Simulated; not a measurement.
# Ni2O2, PBE +U: a self-consistent calculation at fixed positions

Program: an electronic-structure code (development build), plane waves with its own PAW datasets. The cell is a known structure type with other elements put in, at an estimated volume. It was generated, and needn't be a real material.

## Input

Lengths are in Å, energies in eV and positions fractional. Keys for the starting density, mixing and convergence are left out.

```yaml
crystal:
  lattice:
    - [2.06132255, 2.06132255, 0.0]
    - [-2.06132255, 2.06132255, 0.0]
    - [0.0, 0.0, 4.12264509]
  atoms:
    - { symbol: Ni, position: [0.0, 0.0, 0.0], spin: 2.0 }
    - { symbol: Ni, position: [0.5, 0.5, 0.5], spin: 2.0 }
    - { symbol: O, position: [0.0, 0.0, 0.5] }
    - { symbol: O, position: [0.5, 0.5, 0.0] }
kpoints:
  mp_grid: { grid: [6, 6, 5], shift: [0.0, 0.0, 0.5] }
magnetization:
  spin_polarized: true
scf:
  occupations: { method: fermi_dirac }
hamiltonian:
  pseudopotentials: { kind: paw }
  xc: pbe
  hubbard:
    projectors: all-electron-ortho-atomic
    sites: [{ species: Ni, l: d, u_eff: 3.6 }]
basis:
  ecutwfc: 420
```

## Result

- Free energy: -12809.9220 eV per cell, -3202.4805 eV per atom (its zero depends on the PAW datasets)
- Energy extrapolated to zero smearing: -12809.9216 eV per cell
- Valence electrons: 48
- k-points at the start of the run: 30
- Spin: collinear
- Total spin moment of the cell: about 4.0 μB

Electrons near each atom are the smooth valence density's integral over a sphere (radii in Å: Ni 1.38, O 0.95). The spheres may overlap, only waves up to 11 Å⁻¹ are summed, and the values aren't ionic charges. The spin moments are the program's own, from other spheres that don't overlap.

| Atom | Electrons | Spin moment, μB |
|---|---|---|
| Ni 1 | 17.85 | 1.66 |
| Ni 2 | 17.85 | 1.66 |
| O 3 | 5.76 | 0.27 |
| O 4 | 5.76 | 0.27 |

Long-wave Fourier components of the smooth valence density, as its integral over the cell times exp(-iG·r), in electrons:

| h k l | d, Å | Re | Im |
|---|---|---|---|
| 0 1 1 | 2.380 | 16.3 | 0.00 |
| 0 1 -1 | 2.380 | 16.3 | 0.00 |
| 1 0 1 | 2.380 | 16.3 | 0.00 |
| 1 0 -1 | 2.380 | 16.3 | 0.00 |
| 1 1 0 | 2.061 | 27.7 | 0.00 |
| 1 -1 0 | 2.061 | 27.7 | 0.00 |
| 0 0 2 | 2.061 | 27.7 | 0.00 |
| 0 2 0 | 1.458 | 18.6 | 0.00 |
| 2 0 0 | 1.458 | 18.6 | 0.00 |
| 1 1 2 | 1.458 | 18.6 | 0.00 |
| 1 1 -2 | 1.458 | 18.6 | 0.00 |
| 1 -1 2 | 1.458 | 18.6 | 0.00 |
| 1 -1 -2 | 1.458 | 18.6 | 0.00 |
| 1 2 1 | 1.243 | 9.81 | 0.00 |

This state isn't known to be the ground state.
